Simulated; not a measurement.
# P4Pb2Nb10, a composed functional: a self-consistent calculation at fixed positions

Program: an electronic-structure code (development build), plane waves with its own PAW datasets. The cell is a known structure type with other elements put in, at an estimated volume. It was generated, and needn't be a real material.

## Input

Lengths are in Å, energies in eV and positions fractional. Keys for the starting density, mixing and convergence are left out.

```yaml
crystal:
  lattice:
    - [0.0, 0.0, 5.086571]
    - [5.200545, -5.200545, 2.543286]
    - [5.200545, 5.200545, -2.543286]
  atoms:
    - { symbol: P, position: [0.668, 0.5, 0.836] }
    - { symbol: P, position: [0.168, 0.164, 0.5] }
    - { symbol: P, position: [0.332, 0.5, 0.164] }
    - { symbol: P, position: [0.832, 0.836, 0.5] }
    - { symbol: Pb, position: [0.25, 0.0, 0.0] }
    - { symbol: Pb, position: [0.75, 0.0, 0.0] }
    - { symbol: Nb, position: [0.75, 0.5, 0.5] }
    - { symbol: Nb, position: [0.25, 0.5, 0.5] }
    - { symbol: Nb, position: [0.2204, 0.852, 0.2928] }
    - { symbol: Nb, position: [0.0724, 0.7072, 0.852] }
    - { symbol: Nb, position: [0.7796, 0.148, 0.7072] }
    - { symbol: Nb, position: [0.9276, 0.2928, 0.148] }
    - { symbol: Nb, position: [0.2796, 0.2928, 0.852] }
    - { symbol: Nb, position: [0.4276, 0.852, 0.7072] }
    - { symbol: Nb, position: [0.7204, 0.7072, 0.148] }
    - { symbol: Nb, position: [0.5724, 0.148, 0.2928] }
kpoints:
  mp_grid: { grid: [4, 3, 3], shift: [0.0, 0.0, 0.0] }
magnetization:
  spin_polarized: false
scf:
  occupations: { method: fermi_dirac }
  lower_state_search: "off"
hamiltonian:
  pseudopotentials: { kind: paw }
  xc:
    exchange: { pbe: { weight: 1.0, kappa: 1.207, mu: 0.2386 } }
    correlation: pbe
basis:
  ecutwfc: 420
```

## Result

- Free energy: -72645.7296 eV per cell, -4540.3581 eV per atom (its zero depends on the PAW datasets)
- Energy extrapolated to zero smearing: -72645.5823 eV per cell
- Valence electrons: 178
- k-points at the start of the run: 14
- Spin: not polarised

Electrons near each atom are the smooth valence density's integral over a sphere (radii in Å: P 1.39, Pb 1.40, Nb 1.40). The spheres may overlap, only waves up to 11 Å⁻¹ are summed, and the values aren't ionic charges.

| Atom | Electrons |
|---|---|
| P 1 | 4.63 |
| P 2 | 4.63 |
| P 3 | 4.63 |
| P 4 | 4.63 |
| Pb 5 | 13.02 |
| Pb 6 | 13.02 |
| Nb 7 | 11.50 |
| Nb 8 | 11.50 |
| Nb 9 | 11.41 |
| Nb 10 | 11.41 |
| Nb 11 | 11.41 |
| Nb 12 | 11.41 |
| Nb 13 | 11.41 |
| Nb 14 | 11.41 |
| Nb 15 | 11.41 |
| Nb 16 | 11.41 |

Long-wave Fourier components of the smooth valence density, as its integral over the cell times exp(-iG·r), in electrons:

| h k l | d, Å | Re | Im |
|---|---|---|---|
| 0 0 1 | 7.355 | 12.9 | 0.00 |
| 0 1 0 | 7.355 | 12.9 | 0.00 |
| 0 1 1 | 5.200 | 22.3 | 0.00 |
| 0 1 -1 | 5.200 | 22.3 | 0.00 |
| 0 0 2 | 3.677 | -0.68 | 0.00 |
| 0 2 0 | 3.677 | -0.68 | 0.00 |
| 1 0 1 | 3.433 | 12.5 | 0.00 |
| 1 0 -2 | 3.433 | -12.5 | 0.00 |
| 1 1 1 | 3.433 | -12.5 | 0.00 |
| 1 1 -2 | 3.433 | 12.5 | 0.00 |
| 1 2 0 | 3.433 | 12.5 | 0.00 |
| 1 2 -1 | 3.433 | -12.5 | 0.00 |
| 1 -1 0 | 3.433 | -12.5 | 0.00 |
| 1 -1 -1 | 3.433 | 12.5 | 0.00 |

This state isn't known to be the ground state.
